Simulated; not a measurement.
# Na6P2S8, a composed functional: a self-consistent calculation at fixed positions

Program: an electronic-structure code (development build), plane waves with its own PAW datasets. The cell is strained, with displaced atoms. It was generated, and needn't be a real material.

## Input

Lengths are in Å, energies in eV and positions fractional. Keys for the starting density, mixing and convergence are left out.

```yaml
crystal:
  lattice:
    - [6.88746, 0.069303, 0.087682]
    - [0.069303, 6.9602, 0.009883]
    - [0.08925, 0.01006, 7.067214]
  atoms:
    - { symbol: Na, position: [0.002319, 0.507343, 0.425696] }
    - { symbol: Na, position: [0.510188, 0.994209, 0.576432] }
    - { symbol: Na, position: [0.495791, 0.999011, 0.069869] }
    - { symbol: Na, position: [0.013813, 0.496864, 0.924096] }
    - { symbol: Na, position: [0.998839, 0.012432, 0.994456] }
    - { symbol: Na, position: [0.494759, 0.494438, 0.502326] }
    - { symbol: P, position: [0.000933, 0.993801, 0.500989] }
    - { symbol: P, position: [0.497791, 0.495929, 0.003061] }
    - { symbol: S, position: [0.315396, 0.338018, 0.165769] }
    - { symbol: S, position: [0.351599, 0.68088, 0.839567] }
    - { symbol: S, position: [0.679591, 0.656668, 0.167172] }
    - { symbol: S, position: [0.65829, 0.316, 0.83281] }
    - { symbol: S, position: [0.806323, 0.145443, 0.327507] }
    - { symbol: S, position: [0.848938, 0.815892, 0.663706] }
    - { symbol: S, position: [0.167871, 0.846491, 0.347338] }
    - { symbol: S, position: [0.161731, 0.185886, 0.663619] }
kpoints:
  mp_grid: { grid: [3, 3, 3], shift: [0.0, 0.0, 0.0] }
magnetization:
  spin_polarized: false
scf:
  occupations: { method: fermi_dirac }
  lower_state_search: "off"
hamiltonian:
  pseudopotentials: { kind: paw }
  xc: { exchange: { slater: 0.36, rpw86: 0.64 }, correlation: pbe }
basis:
  ecutwfc: 420
```

## Result

- Free energy: -17541.5224 eV per cell, -1096.3451 eV per atom (its zero depends on the PAW datasets)
- Energy extrapolated to zero smearing: -17541.5224 eV per cell
- Valence electrons: 112
- k-points at the start of the run: 14
- Spin: not polarised

Electrons near each atom are the smooth valence density's integral over a sphere (radii in Å: Na 1.40, P 1.39, S 1.32). The spheres may overlap, only waves up to 11 Å⁻¹ are summed, and the values aren't ionic charges.

| Atom | Electrons |
|---|---|
| Na 1 | 8.27 |
| Na 2 | 8.29 |
| Na 3 | 8.28 |
| Na 4 | 8.27 |
| Na 5 | 8.23 |
| Na 6 | 8.23 |
| P 7 | 5.88 |
| P 8 | 5.70 |
| S 9 | 5.48 |
| S 10 | 5.51 |
| S 11 | 5.42 |
| S 12 | 5.46 |
| S 13 | 5.40 |
| S 14 | 5.53 |
| S 15 | 5.69 |
| S 16 | 5.39 |

Long-wave Fourier components of the smooth valence density, as its integral over the cell times exp(-iG·r), in electrons:

| h k l | d, Å | Re | Im |
|---|---|---|---|
| 0 0 1 | 7.066 | -0.12 | 0.70 |
| 0 1 0 | 6.959 | 0.37 | -0.34 |
| 1 0 0 | 6.885 | -0.10 | -0.48 |
| 1 0 1 | 4.995 | -0.02 | -0.66 |
| 0 1 1 | 4.964 | 0.23 | -1.58 |
| 0 1 -1 | 4.952 | 0.04 | -1.58 |
| 1 1 0 | 4.944 | -1.17 | 1.96 |
| 1 0 -1 | 4.870 | -0.65 | -0.52 |
| 1 -1 0 | 4.846 | -0.28 | 1.36 |
| 1 1 1 | 4.089 | 0.29 | -1.87 |
| 1 -1 1 | 4.027 | -1.07 | 1.40 |
| 1 1 -1 | 4.013 | -0.43 | -2.08 |
| 1 -1 -1 | 3.967 | 0.38 | 1.96 |
| 0 0 2 | 3.533 | 22.7 | 0.55 |

This state isn't known to be the ground state.
